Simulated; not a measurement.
# Ta2O5, r2SCAN: a self-consistent calculation at fixed positions

Program: an electronic-structure code (development build), plane waves with its own PAW datasets. The cell is strained, with displaced atoms. It was generated, and needn't be a real material.

## Input

Lengths are in Å, energies in eV and positions fractional. Keys for the starting density, mixing and convergence are left out.

```yaml
crystal:
  lattice:
    - [2.5547009, 2.31486923, -0.01953643]
    - [2.60113685, -2.36650403, 0.01242984]
    - [1.81151389, 0.01976028, -5.54376232]
  atoms:
    - { symbol: Ta, position: [0.18932182, 0.2355167, 0.73876633] }
    - { symbol: Ta, position: [0.78057173, 0.76419615, 0.26938159] }
    - { symbol: O, position: [0.35936077, 0.99476226, 0.06766159] }
    - { symbol: O, position: [0.96807102, 0.65490352, 0.91694789] }
    - { symbol: O, position: [0.74124445, 0.41148059, 0.67408943] }
    - { symbol: O, position: [0.60890966, 0.2238646, 0.32681865] }
    - { symbol: O, position: [0.17379013, 0.78465443, 0.48888916] }
kpoints:
  mp_grid: { grid: [5, 5, 3], shift: [0.5, 0.5, 0.5] }
magnetization:
  spin_polarized: false
scf:
  occupations: { method: cold, width: 0.0369 }
  lower_state_search: "off"
hamiltonian:
  pseudopotentials: { kind: paw }
  xc: r2scan
basis:
  ecutwfc: 500
```

## Result

- Free energy: -22733.7653 eV per cell, -3247.6808 eV per atom (its zero depends on the PAW datasets)
- Energy extrapolated to zero smearing: -22733.7653 eV per cell
- Valence electrons: 56
- k-points at the start of the run: 38
- Spin: not polarised

Electrons near each atom are the smooth valence density's integral over a sphere (radii in Å: Ta 1.40, O 0.95). The spheres may overlap, only waves up to 11 Å⁻¹ are summed, and the values aren't ionic charges.

| Atom | Electrons |
|---|---|
| Ta 1 | 12.15 |
| Ta 2 | 12.04 |
| O 3 | 5.82 |
| O 4 | 5.85 |
| O 5 | 6.09 |
| O 6 | 6.03 |
| O 7 | 5.87 |

Long-wave Fourier components of the smooth valence density, as its integral over the cell times exp(-iG·r), in electrons:

| h k l | d, Å | Re | Im |
|---|---|---|---|
| 0 0 1 | 5.541 | -2.65 | 0.13 |
| 0 1 0 | 3.424 | 1.15 | 1.58 |
| 1 0 0 | 3.345 | 3.88 | 1.16 |
| 0 1 1 | 3.228 | 12.5 | -5.72 |
| 1 0 1 | 3.196 | 9.73 | 5.34 |
| 0 0 2 | 2.770 | -7.14 | 1.74 |
| 0 1 -1 | 2.674 | -5.99 | 8.53 |
| 1 0 -1 | 2.617 | -6.56 | -8.62 |
| 1 1 1 | 2.554 | -2.58 | -1.74 |
| 1 1 0 | 2.449 | -6.28 | -0.03 |
| 1 0 2 | 2.414 | -1.98 | -5.89 |
| 0 1 2 | 2.413 | -0.77 | 7.60 |
| 1 -1 0 | 2.340 | -2.31 | -13.5 |
| 1 1 2 | 2.208 | -3.54 | 0.22 |

This state isn't known to be the ground state.
